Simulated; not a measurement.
# O12Sr4Cu2Te2, PBE: a self-consistent calculation at fixed positions

Program: an electronic-structure code (development build), plane waves with its own PAW datasets. The cell is a slab in vacuum. It was generated, and needn't be a real material.

## Input

Lengths are in Å, energies in eV and positions fractional. Keys for the starting density, mixing and convergence are left out.

```yaml
crystal:
  lattice:
    - [5.808802, 0.0, 0.0]
    - [2.622992, 4.817417, 0.0]
    - [0.0, 0.0, 26.78755615]
  atoms:
    - { symbol: O, position: [0.908247, 0.959747, 0.48355311] }
    - { symbol: O, position: [0.492909, 0.66158, 0.65289777] }
    - { symbol: O, position: [0.620154, 0.186643, 0.39709148] }
    - { symbol: O, position: [0.219336, 0.887451, 0.56958758] }
    - { symbol: O, position: [0.578812, 0.706278, 0.37978285] }
    - { symbol: O, position: [0.159591, 0.408395, 0.55214809] }
    - { symbol: O, position: [0.86634, 0.479036, 0.4650593] }
    - { symbol: O, position: [0.45191, 0.191624, 0.63977103] }
    - { symbol: O, position: [0.354711, 0.027929, 0.47855723] }
    - { symbol: O, position: [0.925646, 0.738442, 0.64755621] }
    - { symbol: O, position: [0.153853, 0.621485, 0.38310548] }
    - { symbol: O, position: [0.724114, 0.337779, 0.55580981] }
    - { symbol: Sr, position: [0.390383, 0.502179, 0.47385353] }
    - { symbol: Sr, position: [0.964801, 0.218554, 0.64589201] }
    - { symbol: Sr, position: [0.092159, 0.157267, 0.38693099] }
    - { symbol: Sr, position: [0.674653, 0.860466, 0.5614987] }
    - { symbol: Cu, position: [0.742392, 0.828138, 0.43153588] }
    - { symbol: Cu, position: [0.330986, 0.536642, 0.60084268] }
    - { symbol: Te, position: [0.44628, 0.477408, 0.34710223] }
    - { symbol: Te, position: [0.028772, 0.18396, 0.51824196] }
kpoints:
  mp_grid: { grid: [4, 4, 1], shift: [0.5, 0.5, 0.0] }
magnetization:
  spin_polarized: false
scf:
  occupations: { method: fermi_dirac }
hamiltonian:
  pseudopotentials: { kind: paw }
  xc: pbe
basis:
  ecutwfc: 420
efield:
  axis: 3
  dipole_correction: true
```

## Result

- Free energy: -48194.1843 eV per cell, -2409.7092 eV per atom (its zero depends on the PAW datasets)
- Energy extrapolated to zero smearing: -48194.0376 eV per cell
- Valence electrons: 182
- k-points at the start of the run: 8
- Spin: not polarised

Electrons near each atom are the smooth valence density's integral over a sphere (radii in Å: O 0.95, Sr 1.40, Cu 1.40, Te 1.40). The spheres may overlap, only waves up to 11 Å⁻¹ are summed, and the values aren't ionic charges.

| Atom | Electrons |
|---|---|
| O 1 | 5.74 |
| O 2 | 5.35 |
| O 3 | 5.70 |
| O 4 | 5.71 |
| O 5 | 5.66 |
| O 6 | 5.72 |
| O 7 | 5.71 |
| O 8 | 5.39 |
| O 9 | 5.69 |
| O 10 | 5.34 |
| O 11 | 5.79 |
| O 12 | 5.77 |
| Sr 13 | 8.02 |
| Sr 14 | 7.96 |
| Sr 15 | 7.99 |
| Sr 16 | 8.03 |
| Cu 17 | 18.95 |
| Cu 18 | 18.95 |
| Te 19 | 14.89 |
| Te 20 | 15.23 |

Long-wave Fourier components of the smooth valence density, as its integral over the cell times exp(-iG·r), in electrons:

| h k l | d, Å | Re | Im |
|---|---|---|---|
| 0 0 1 | 26.788 | -149 | 2.10 |
| 0 0 2 | 13.394 | 70.0 | -2.32 |
| 0 0 3 | 8.929 | 5.11 | 0.27 |
| 0 0 4 | 6.697 | -39.1 | 2.39 |
| 0 0 5 | 5.357 | 29.2 | -3.24 |
| 1 0 0 | 5.102 | -8.25 | -4.10 |
| 1 0 1 | 5.011 | 10.7 | 8.56 |
| 1 0 -1 | 5.011 | -6.91 | -5.98 |
| 1 1 0 | 4.845 | 10.7 | 8.43 |
| 0 1 0 | 4.817 | -15.7 | 3.35 |
| 1 1 1 | 4.768 | -2.49 | -2.22 |
| 1 1 -1 | 4.768 | -7.23 | -7.46 |
| 1 0 2 | 4.768 | -6.14 | -2.30 |
| 1 0 -2 | 4.768 | 30.3 | 12.3 |

This state isn't known to be the ground state.
